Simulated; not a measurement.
# Au2Se4Sn, r2SCAN: a self-consistent calculation at fixed positions

Program: an electronic-structure code (development build), plane waves with its own PAW datasets. The cell is a known structure type with other elements put in, at an estimated volume. It was generated, and needn't be a real material.

## Input

Lengths are in Å, energies in eV and positions fractional. Keys for the starting density, mixing and convergence are left out.

```yaml
crystal:
  lattice:
    - [0.0, 5.534683, 0.0]
    - [5.534683, 0.0, 0.0]
    - [2.767342, 2.767342, -5.53612]
  atoms:
    - { symbol: Au, position: [0.5, 0.5, 0.0] }
    - { symbol: Au, position: [0.25, 0.75, 0.5] }
    - { symbol: Se, position: [0.876, 0.3123, 0.7792] }
    - { symbol: Se, position: [0.6877, 0.6552, 0.2208] }
    - { symbol: Se, position: [0.3448, 0.9085, 0.7792] }
    - { symbol: Se, position: [0.0915, 0.124, 0.2208] }
    - { symbol: Sn, position: [0.75, 0.25, 0.5] }
kpoints:
  mp_grid: { grid: [4, 4, 3], shift: [0.0, 0.0, 0.5] }
magnetization:
  spin_polarized: false
scf:
  occupations: { method: fermi_dirac }
  lower_state_search: "off"
hamiltonian:
  pseudopotentials: { kind: paw }
  xc: r2scan
basis:
  ecutwfc: 500
```

## Result

- Free energy: -54277.9072 eV per cell, -7753.9867 eV per atom (its zero depends on the PAW datasets)
- Energy extrapolated to zero smearing: -54277.8232 eV per cell
- Valence electrons: 116
- k-points at the start of the run: 26
- Spin: not polarised

Electrons near each atom are the smooth valence density's integral over a sphere (radii in Å: Au 1.40, Se 1.40, Sn 1.40). The spheres may overlap, only waves up to 11 Å⁻¹ are summed, and the values aren't ionic charges.

| Atom | Electrons |
|---|---|
| Au 1 | 17.91 |
| Au 2 | 17.85 |
| Se 3 | 15.11 |
| Se 4 | 15.11 |
| Se 5 | 15.11 |
| Se 6 | 15.11 |
| Sn 7 | 12.59 |

Long-wave Fourier components of the smooth valence density, as its integral over the cell times exp(-iG·r), in electrons:

| h k l | d, Å | Re | Im |
|---|---|---|---|
| 0 0 1 | 5.536 | -1.25 | 0.00 |
| 0 1 0 | 4.951 | -7.37 | 1.24 |
| 0 1 1 | 4.951 | -7.37 | -1.24 |
| 1 0 0 | 4.951 | -7.37 | -1.24 |
| 1 0 1 | 4.951 | -7.37 | 1.24 |
| 1 -1 0 | 3.914 | -8.26 | 0.00 |
| 1 1 1 | 3.914 | -8.26 | 0.00 |
| 1 1 2 | 3.196 | 33.5 | 42.2 |
| 1 -1 1 | 3.196 | 33.5 | -42.2 |
| 1 -1 -1 | 3.196 | 33.5 | 42.2 |
| 1 1 0 | 3.196 | 33.5 | -42.2 |
| 0 1 2 | 3.071 | -16.2 | 7.59 |
| 0 1 -1 | 3.071 | -16.2 | -7.59 |
| 1 0 2 | 3.071 | -16.2 | -7.59 |

This state isn't known to be the ground state.
